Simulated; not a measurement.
# H4PdRb2, LC-ωPBE: a self-consistent calculation at fixed positions

Program: an electronic-structure code (development build), plane waves with its own PAW datasets. The cell is a known structure type with other elements put in, then strained and with its atoms displaced. It was generated, and needn't be a real material.

## Input

Lengths are in Å, energies in eV and positions fractional. Keys for the starting density, mixing and convergence are left out.

```yaml
crystal:
  lattice:
    - [-3.155067, 3.053, 3.948509]
    - [3.217207, -2.9995, 3.955206]
    - [3.049729, 2.894163, -3.907047]
  atoms:
    - { symbol: H, position: [0.192793, 0.181568, 0.374344] }
    - { symbol: H, position: [0.186175, 0.782182, 0.965745] }
    - { symbol: H, position: [0.781641, 0.792968, 0.57094] }
    - { symbol: H, position: [0.726337, 0.203473, 0.990205] }
    - { symbol: Pd, position: [0.92937, 0.005042, 0.944968] }
    - { symbol: Rb, position: [0.756385, 0.286269, 0.514276] }
    - { symbol: Rb, position: [0.255489, 0.778688, 0.50988] }
kpoints:
  mp_grid: { grid: [2, 2, 3], shift: [0, 0, 0] }
magnetization:
  spin_polarized: false
scf:
  occupations: { method: cold, width: 0.0368 }
hamiltonian:
  pseudopotentials: { kind: paw }
  xc: lc_wpbe
basis:
  ecutwfc: 420
```

## Result

The hybrid ran on the mesh above. Its free energy and density were then corrected to a 4×4×4 mesh, by adding the change that a PBE run showed between the two meshes.

- Free energy: -13572.1024 eV per cell, -1938.8718 eV per atom (its zero depends on the PAW datasets)
- Valence electrons: 40
- k-points at the start of the run: 8
- Spin: not polarised

Electrons near each atom are the smooth valence density's integral over a sphere (radii in Å: H 0.66, Pd 1.40, Rb 1.40). The spheres may overlap, only waves up to 11 Å⁻¹ are summed, and the values aren't ionic charges.

| Atom | Electrons |
|---|---|
| H 1 | 0.62 |
| H 2 | 0.58 |
| H 3 | 0.69 |
| H 4 | 0.64 |
| Pd 5 | 17.32 |
| Rb 6 | 7.47 |
| Rb 7 | 7.47 |

Long-wave Fourier components of the smooth valence density, as its integral over the cell times exp(-iG·r), in electrons:

| h k l | d, Å | Re | Im |
|---|---|---|---|
| 0 1 0 | 4.947 | 16.1 | -0.34 |
| 1 0 -1 | 4.871 | 16.0 | 1.46 |
| 1 0 0 | 4.783 | 14.4 | 6.56 |
| 0 1 -1 | 4.718 | 15.2 | -5.62 |
| 1 -1 0 | 4.388 | 1.19 | 4.32 |
| 0 0 1 | 4.239 | 2.05 | 5.74 |
| 1 1 -1 | 3.951 | 6.47 | 3.02 |
| 1 -1 -1 | 3.132 | 17.8 | 3.72 |
| 1 -1 1 | 2.972 | 13.6 | 8.44 |
| 0 2 -1 | 2.937 | 18.3 | -7.18 |
| 2 0 -1 | 2.935 | 18.0 | 5.38 |
| 1 1 0 | 2.921 | 18.4 | 2.90 |
| 1 1 -2 | 2.861 | 18.7 | -3.54 |
| 1 -2 0 | 2.655 | 9.10 | 5.01 |

This state isn't known to be the ground state.
